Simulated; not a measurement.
# CuFe2B2, revPBE: a self-consistent calculation at fixed positions

Program: an electronic-structure code (development build), plane waves with its own PAW datasets. The cell is a known structure type with other elements put in, then strained and with its atoms displaced. It was generated, and needn't be a real material.

## Input

Lengths are in Å, energies in eV and positions fractional. Keys for the starting density, mixing and convergence are left out.

```yaml
crystal:
  lattice:
    - [-0.037284, 3.222406, -0.060709]
    - [3.223345, -0.037284, 0.126305]
    - [1.424226, 1.673697, -4.554366]
  atoms:
    - { symbol: Cu, position: [0.992243, 0.963374, 0.016918] }
    - { symbol: Fe, position: [0.754784, 0.23684, 0.492197] }
    - { symbol: Fe, position: [0.26929, 0.812303, 0.490908] }
    - { symbol: B, position: [0.396192, 0.340118, 0.242449] }
    - { symbol: B, position: [0.582572, 0.626762, 0.766755] }
kpoints:
  mp_grid: { grid: [6, 6, 4], shift: [0.5, 0.5, 0.0] }
magnetization:
  spin_polarized: false
scf:
  occupations: { method: gaussian, width: 0.0133 }
  lower_state_search: "off"
hamiltonian:
  pseudopotentials: { kind: paw }
  xc: revpbe
basis:
  ecutwfc: 420
```

## Result

- Free energy: -15907.7237 eV per cell, -3181.5447 eV per atom (its zero depends on the PAW datasets)
- Energy extrapolated to zero smearing: -15907.7235 eV per cell
- Valence electrons: 57
- k-points at the start of the run: 72
- Spin: not polarised

Electrons near each atom are the smooth valence density's integral over a sphere (radii in Å: Cu 1.40, Fe 1.40, B 1.15). The spheres may overlap, only waves up to 11 Å⁻¹ are summed, and the values aren't ionic charges.

| Atom | Electrons |
|---|---|
| Cu 1 | 18.56 |
| Fe 2 | 17.11 |
| Fe 3 | 17.20 |
| B 4 | 3.31 |
| B 5 | 2.99 |

Long-wave Fourier components of the smooth valence density, as its integral over the cell times exp(-iG·r), in electrons:

| h k l | d, Å | Re | Im |
|---|---|---|---|
| 0 0 1 | 4.575 | -10.4 | -3.25 |
| 0 1 0 | 3.108 | 18.1 | 2.31 |
| 1 0 1 | 3.072 | 13.9 | -0.92 |
| 1 0 0 | 3.005 | 11.2 | 0.62 |
| 0 1 1 | 2.965 | 6.86 | 2.16 |
| 0 1 -1 | 2.301 | 8.63 | 5.29 |
| 1 -1 0 | 2.300 | -4.80 | -3.83 |
| 0 0 2 | 2.287 | 29.5 | -0.54 |
| 1 0 2 | 2.254 | 12.7 | -2.03 |
| 1 1 1 | 2.252 | -4.05 | 5.56 |
| 1 0 -1 | 2.176 | 13.6 | 1.82 |
| 0 1 2 | 2.134 | 16.8 | 0.11 |
| 1 -1 1 | 2.123 | 28.2 | -1.08 |
| 1 1 0 | 2.043 | 27.0 | -0.55 |

This state isn't known to be the ground state.
